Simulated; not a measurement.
# Sr2Ti2O6, r2SCAN: a self-consistent calculation at fixed positions

Program: an electronic-structure code (development build), plane waves with its own PAW datasets. The cell matches entry 1512124 of the Crystallography Open Database, at 0.994 times its volume per atom.

## Input

Lengths are in Å, energies in eV and positions fractional. Keys for the starting density, mixing and convergence are left out.

```yaml
crystal:
  lattice:
    - [3.89149721, 0.0, 3.89149721]
    - [0.0, 3.89149721, 0.0]
    - [3.89149721, 0.0, -3.89149721]
  atoms:
    - { symbol: Sr, position: [0.0, 0.5, 0.5] }
    - { symbol: Sr, position: [0.5, 0.5, 0.0] }
    - { symbol: Ti, position: [0.0, 0.0, 0.0] }
    - { symbol: Ti, position: [0.5, 0.0, 0.5] }
    - { symbol: O, position: [0.25, 0.0, 0.25] }
    - { symbol: O, position: [0.75, 0.0, 0.75] }
    - { symbol: O, position: [0.0, 0.5, 0.0] }
    - { symbol: O, position: [0.5, 0.5, 0.5] }
    - { symbol: O, position: [0.25, 0.0, 0.75] }
    - { symbol: O, position: [0.75, 0.0, 0.25] }
kpoints:
  mp_grid: { grid: [3, 5, 3], shift: [0.5, 0.0, 0.5] }
magnetization:
  spin_polarized: false
scf:
  occupations: { method: fermi_dirac }
hamiltonian:
  pseudopotentials: { kind: paw }
  xc: r2scan
basis:
  ecutwfc: 500
```

## Result

- Free energy: -15549.4410 eV per cell, -1554.9441 eV per atom (its zero depends on the PAW datasets)
- Energy extrapolated to zero smearing: -15549.4410 eV per cell
- Valence electrons: 80
- k-points at the start of the run: 9
- Spin: not polarised

Electrons near each atom are the smooth valence density's integral over a sphere (radii in Å: Sr 1.40, Ti 1.40, O 0.95). The spheres may overlap, only waves up to 11 Å⁻¹ are summed, and the values aren't ionic charges.

| Atom | Electrons |
|---|---|
| Sr 1 | 8.05 |
| Sr 2 | 8.05 |
| Ti 3 | 12.08 |
| Ti 4 | 12.08 |
| O 5 | 5.79 |
| O 6 | 5.79 |
| O 7 | 5.79 |
| O 8 | 5.79 |
| O 9 | 5.79 |
| O 10 | 5.79 |

Long-wave Fourier components of the smooth valence density, as its integral over the cell times exp(-iG·r), in electrons:

| h k l | d, Å | Re | Im |
|---|---|---|---|
| 0 1 0 | 3.892 | 15.2 | 0.00 |
| 1 0 1 | 3.892 | 15.2 | 0.00 |
| 1 0 -1 | 3.892 | 15.2 | 0.00 |
| 0 0 2 | 2.752 | 13.0 | 0.00 |
| 1 1 1 | 2.752 | 13.0 | 0.00 |
| 1 1 -1 | 2.752 | 13.0 | 0.00 |
| 1 -1 1 | 2.752 | 13.0 | 0.00 |
| 1 -1 -1 | 2.752 | 13.0 | 0.00 |
| 2 0 0 | 2.752 | 13.0 | 0.00 |
| 0 1 2 | 2.247 | -16.4 | 0.00 |
| 0 1 -2 | 2.247 | -16.4 | 0.00 |
| 2 1 0 | 2.247 | -16.4 | 0.00 |
| 2 -1 0 | 2.247 | -16.4 | 0.00 |
| 0 2 0 | 1.946 | 31.1 | 0.00 |

This state isn't known to be the ground state.
